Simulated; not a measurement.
# TlNC7H4, r2SCAN: a self-consistent calculation at fixed positions

Program: an electronic-structure code (development build), plane waves with its own PAW datasets. The cell is a known structure type with other elements put in, at an estimated volume. It was generated, and needn't be a real material.

## Input

Lengths are in Å, energies in eV and positions fractional. Keys for the starting density, mixing and convergence are left out.

```yaml
crystal:
  lattice:
    - [4.765961, 4.280064, 0.0]
    - [4.765961, -4.280064, 0.0]
    - [0.021292, 0.0, -4.13555]
  atoms:
    - { symbol: Tl, position: [0.10141, 0.10141, 0.01163] }
    - { symbol: "N", position: [0.771, 0.771, 0.818] }
    - { symbol: C, position: [0.2787, 0.2787, 0.214] }
    - { symbol: C, position: [0.4818, 0.1998, 0.29] }
    - { symbol: C, position: [0.1998, 0.4818, 0.29] }
    - { symbol: H, position: [0.540065, 0.042613, 0.225478] }
    - { symbol: H, position: [0.042613, 0.540065, 0.225478] }
    - { symbol: C, position: [0.61, 0.3276, 0.452] }
    - { symbol: C, position: [0.3276, 0.61, 0.452] }
    - { symbol: H, position: [0.767439, 0.268779, 0.514226] }
    - { symbol: H, position: [0.268779, 0.767439, 0.514226] }
    - { symbol: C, position: [0.5322, 0.5322, 0.533] }
    - { symbol: C, position: [0.6666, 0.6666, 0.691] }
kpoints:
  mp_grid: { grid: [3, 3, 4], shift: [0.5, 0.5, 0.5] }
magnetization:
  spin_polarized: false
scf:
  occupations: { method: fermi_dirac }
  lower_state_search: "off"
hamiltonian:
  pseudopotentials: { kind: paw }
  xc: r2scan
basis:
  ecutwfc: 500
```

## Result

- Free energy: -13663.8306 eV per cell, -1051.0639 eV per atom (its zero depends on the PAW datasets)
- Energy extrapolated to zero smearing: -13663.8285 eV per cell
- Valence electrons: 50
- k-points at the start of the run: 12
- Spin: not polarised

Electrons near each atom are the smooth valence density's integral over a sphere (radii in Å: Tl 1.40, N 1.02, C 1.06, H 0.66). The spheres may overlap, only waves up to 11 Å⁻¹ are summed, and the values aren't ionic charges.

| Atom | Electrons |
|---|---|
| Tl 1 | 11.61 |
| N 2 | 5.35 |
| C 3 | 4.83 |
| C 4 | 4.75 |
| C 5 | 4.75 |
| H 6 | 0.90 |
| H 7 | 0.90 |
| C 8 | 4.71 |
| C 9 | 4.71 |
| H 10 | 0.90 |
| H 11 | 0.90 |
| C 12 | 4.82 |
| C 13 | 5.05 |

Long-wave Fourier components of the smooth valence density, as its integral over the cell times exp(-iG·r), in electrons:

| h k l | d, Å | Re | Im |
|---|---|---|---|
| 0 1 0 | 6.369 | -3.03 | -6.36 |
| 1 0 0 | 6.369 | -3.03 | -6.36 |
| 1 1 0 | 4.766 | 0.55 | -2.06 |
| 1 -1 0 | 4.280 | 17.1 | 0.00 |
| 0 0 1 | 4.136 | -0.90 | -5.40 |
| 0 1 1 | 3.474 | 1.63 | -2.09 |
| 1 0 1 | 3.474 | 1.63 | -2.09 |
| 0 1 -1 | 3.463 | 24.5 | -5.33 |
| 1 0 -1 | 3.463 | 24.5 | -5.33 |
| 0 2 0 | 3.184 | -3.18 | -9.95 |
| 2 0 0 | 3.184 | -3.18 | -9.95 |
| 1 1 1 | 3.131 | 0.29 | -6.62 |
| 1 1 -1 | 3.116 | -13.7 | -7.49 |
| 1 2 0 | 2.979 | -1.53 | -8.15 |

This state isn't known to be the ground state.
